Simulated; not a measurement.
# PF6Rb2, a composed functional: a self-consistent calculation at fixed positions

Program: an electronic-structure code (development build), plane waves with its own PAW datasets. The cell is a known structure type with other elements put in, at an estimated volume. It was generated, and needn't be a real material.

## Input

Lengths are in Å, energies in eV and positions fractional. Keys for the starting density, mixing and convergence are left out.

```yaml
crystal:
  lattice:
    - [3.055606, 5.292462, 0.0]
    - [-3.055606, 5.292462, 0.0]
    - [0.0, 0.0, 4.811078]
  atoms:
    - { symbol: P, position: [0.0, 0.0, 0.0] }
    - { symbol: F, position: [0.3151, 0.8425, 0.2231] }
    - { symbol: F, position: [0.8424, 0.3151, 0.2231] }
    - { symbol: F, position: [0.8425, 0.8424, 0.2231] }
    - { symbol: F, position: [0.1576, 0.1575, 0.7769] }
    - { symbol: F, position: [0.1575, 0.6849, 0.7769] }
    - { symbol: F, position: [0.6849, 0.1576, 0.7769] }
    - { symbol: Rb, position: [0.3333, 0.3334, 0.2971] }
    - { symbol: Rb, position: [0.6667, 0.6666, 0.7029] }
kpoints:
  mp_grid: { grid: [4, 4, 4], shift: [0.0, 0.0, 0.0] }
magnetization:
  spin_polarized: false
scf:
  occupations: { method: tetrahedron }
  lower_state_search: "off"
hamiltonian:
  pseudopotentials: { kind: paw }
  xc: { exchange: r2scan, correlation: pbe }
basis:
  ecutwfc: 500
```

## Result

- Free energy: -12177.1410 eV per cell, -1353.0157 eV per atom (its zero depends on the PAW datasets)
- Valence electrons: 65
- k-points at the start of the run: 24
- Spin: not polarised

Electrons near each atom are the smooth valence density's integral over a sphere (radii in Å: P 1.39, F 0.96, Rb 1.40). The spheres may overlap, only waves up to 11 Å⁻¹ are summed, and the values aren't ionic charges.

| Atom | Electrons |
|---|---|
| P 1 | 4.56 |
| F 2 | 6.67 |
| F 3 | 6.67 |
| F 4 | 6.67 |
| F 5 | 6.67 |
| F 6 | 6.67 |
| F 7 | 6.67 |
| Rb 8 | 7.46 |
| Rb 9 | 7.46 |

Long-wave Fourier components of the smooth valence density, as its integral over the cell times exp(-iG·r), in electrons:

| h k l | d, Å | Re | Im |
|---|---|---|---|
| 0 1 0 | 5.293 | 5.65 | 0.00 |
| 1 0 0 | 5.293 | 5.66 | 0.00 |
| 1 1 0 | 5.293 | 5.66 | 0.00 |
| 0 0 1 | 4.811 | 5.69 | 0.00 |
| 0 1 1 | 3.560 | 5.17 | 0.00 |
| 0 1 -1 | 3.560 | 4.32 | 0.00 |
| 1 0 1 | 3.560 | 5.17 | 0.00 |
| 1 0 -1 | 3.560 | 4.32 | 0.00 |
| 1 1 1 | 3.560 | 4.32 | 0.00 |
| 1 1 -1 | 3.560 | 5.17 | 0.00 |
| 1 2 0 | 3.056 | -0.81 | -0.01 |
| 1 -1 0 | 3.056 | -0.81 | -0.01 |
| 2 1 0 | 3.056 | -0.81 | 0.01 |
| 0 2 0 | 2.646 | -17.6 | 0.00 |

This state isn't known to be the ground state.
